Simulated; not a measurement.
# Y2Rb2S4, a composed functional: a self-consistent calculation at fixed positions

Program: an electronic-structure code (development build), plane waves with its own PAW datasets. The cell is a slab in vacuum. It was generated, and needn't be a real material.

## Input

Lengths are in Å, energies in eV and positions fractional. Keys for the starting density, mixing and convergence are left out.

```yaml
crystal:
  lattice:
    - [4.035971, 0.0, 0.0]
    - [-2.007271, -7.692974, 0.0]
    - [0.0, 0.0, 23.35920825]
  atoms:
    - { symbol: "Y", position: [0.44795, 0.518777, 0.3638822] }
    - { symbol: "Y", position: [0.995104, 0.61679, 0.52895123] }
    - { symbol: Rb, position: [0.637663, 0.056108, 0.45490835] }
    - { symbol: Rb, position: [0.18449, 0.120928, 0.60272641] }
    - { symbol: S, position: [0.064424, 0.710185, 0.41194791] }
    - { symbol: S, position: [0.498832, 0.767015, 0.56308355] }
    - { symbol: S, position: [0.295658, 0.348439, 0.47627255] }
    - { symbol: S, position: [0.821046, 0.452255, 0.6361178] }
kpoints:
  mp_grid: { grid: [5, 3, 1], shift: [0.5, 0.5, 0.0] }
magnetization:
  spin_polarized: false
scf:
  occupations: { method: cold, width: 0.02 }
  lower_state_search: "off"
hamiltonian:
  pseudopotentials: { kind: paw }
  xc: { exchange: rpw86, correlation: lda }
efield:
  axis: 3
  dipole_correction: true
  amplitude: -0.035
basis:
  ecutwfc: 420
```

## Result

- Free energy: -18296.3942 eV per cell, -2287.0493 eV per atom (its zero depends on the PAW datasets)
- Energy extrapolated to zero smearing: -18296.3942 eV per cell
- Valence electrons: 64
- k-points at the start of the run: 8
- Spin: not polarised

Electrons near each atom are the smooth valence density's integral over a sphere (radii in Å: Y 1.40, Rb 1.40, S 1.32). The spheres may overlap, only waves up to 11 Å⁻¹ are summed, and the values aren't ionic charges.

| Atom | Electrons |
|---|---|
| Y 1 | 8.69 |
| Y 2 | 9.06 |
| Rb 3 | 7.49 |
| Rb 4 | 7.45 |
| S 5 | 5.38 |
| S 6 | 5.59 |
| S 7 | 5.32 |
| S 8 | 5.06 |

Long-wave Fourier components of the smooth valence density, as its integral over the cell times exp(-iG·r), in electrons:

| h k l | d, Å | Re | Im |
|---|---|---|---|
| 0 0 1 | 23.359 | -53.5 | -0.47 |
| 0 0 2 | 11.680 | 28.9 | -0.12 |
| 0 0 3 | 7.786 | -4.57 | 1.38 |
| 0 1 0 | 7.693 | -12.8 | 4.09 |
| 0 1 1 | 7.307 | 11.9 | 0.19 |
| 0 1 -1 | 7.307 | 5.45 | -8.48 |
| 0 1 2 | 6.425 | -3.49 | -1.19 |
| 0 1 -2 | 6.425 | 3.34 | 9.11 |
| 0 0 4 | 5.840 | -8.31 | -2.07 |
| 0 1 3 | 5.473 | -6.14 | -1.46 |
| 0 1 -3 | 5.473 | -5.17 | -4.50 |
| 0 0 5 | 4.672 | 8.35 | 1.50 |
| 0 1 4 | 4.651 | 10.9 | 5.70 |
| 0 1 -4 | 4.651 | -2.64 | -3.43 |

This state isn't known to be the ground state.
